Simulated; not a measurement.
# NdB6, PBE: a self-consistent calculation at fixed positions

Program: an electronic-structure code (development build), plane waves with its own PAW datasets. The cell is strained, with displaced atoms. It was generated, and needn't be a real material.

## Input

Lengths are in Å, energies in eV and positions fractional. Keys for the starting density, mixing and convergence are left out.

```yaml
crystal:
  lattice:
    - [4.142055, 0.073556, -0.048641]
    - [0.073556, 4.107636, -0.043694]
    - [-0.048641, -0.043694, 4.225099]
  atoms:
    - { symbol: Nd, position: [0.993633, 0.994515, 0.019506], spin: 3.0 }
    - { symbol: B, position: [0.202203, 0.515015, 0.505668] }
    - { symbol: B, position: [0.484626, 0.200214, 0.498832] }
    - { symbol: B, position: [0.787927, 0.539914, 0.518032] }
    - { symbol: B, position: [0.49117, 0.809812, 0.48911] }
    - { symbol: B, position: [0.493302, 0.482899, 0.213203] }
    - { symbol: B, position: [0.478902, 0.504545, 0.790405] }
kpoints:
  mp_grid: { grid: [4, 5, 4], shift: [0.0, 0.0, 0.5] }
magnetization:
  spin_polarized: true
scf:
  occupations: { method: fermi_dirac, width: 0.0914 }
hamiltonian:
  pseudopotentials: { kind: paw }
  xc: pbe
basis:
  ecutwfc: 420
```

## Result

- Free energy: -8269.5665 eV per cell, -1181.3666 eV per atom (its zero depends on the PAW datasets)
- Energy extrapolated to zero smearing: -8269.5076 eV per cell
- Valence electrons: 32
- k-points at the start of the run: 40
- Spin: collinear
- Total spin moment of the cell: about 3.5 μB

Electrons near each atom are the smooth valence density's integral over a sphere (radii in Å: Nd 1.40, B 1.15). The spheres may overlap, only waves up to 11 Å⁻¹ are summed, and the values aren't ionic charges. The spin moments are the program's own, from other spheres that don't overlap.

| Atom | Electrons | Spin moment, μB |
|---|---|---|
| Nd 1 | 11.52 | 3.35 |
| B 2 | 3.70 | 0.00 |
| B 3 | 3.65 | 0.00 |
| B 4 | 3.54 | 0.00 |
| B 5 | 3.74 | 0.00 |
| B 6 | 3.52 | 0.00 |
| B 7 | 3.55 | 0.00 |

Long-wave Fourier components of the smooth valence density, as the integral over the cell of the density times exp(-iG·r), in electrons:

| h k l | d, Å | Re | Im |
|---|---|---|---|
| 0 0 1 | 4.224 | 1.82 | -0.99 |
| 1 0 0 | 4.139 | 2.00 | -0.28 |
| 0 1 0 | 4.105 | 2.33 | 0.82 |
| 1 0 -1 | 2.990 | 7.90 | 1.03 |
| 0 1 -1 | 2.974 | 7.72 | 0.79 |
| 1 1 0 | 2.968 | 7.30 | 0.98 |
| 1 0 1 | 2.923 | 7.73 | -0.20 |
| 0 1 1 | 2.914 | 7.25 | -1.31 |
| 1 -1 0 | 2.865 | 7.45 | -0.04 |
| 1 1 -1 | 2.464 | 6.83 | 0.99 |
| 1 1 1 | 2.393 | 6.61 | -0.27 |
| 1 -1 -1 | 2.372 | 6.11 | 0.72 |
| 1 -1 1 | 2.369 | 5.91 | -0.40 |
| 0 0 2 | 2.112 | 5.05 | -0.96 |

This state isn't known to be the ground state. An open f shell has many self-consistent states, and a run often ends in a higher one.
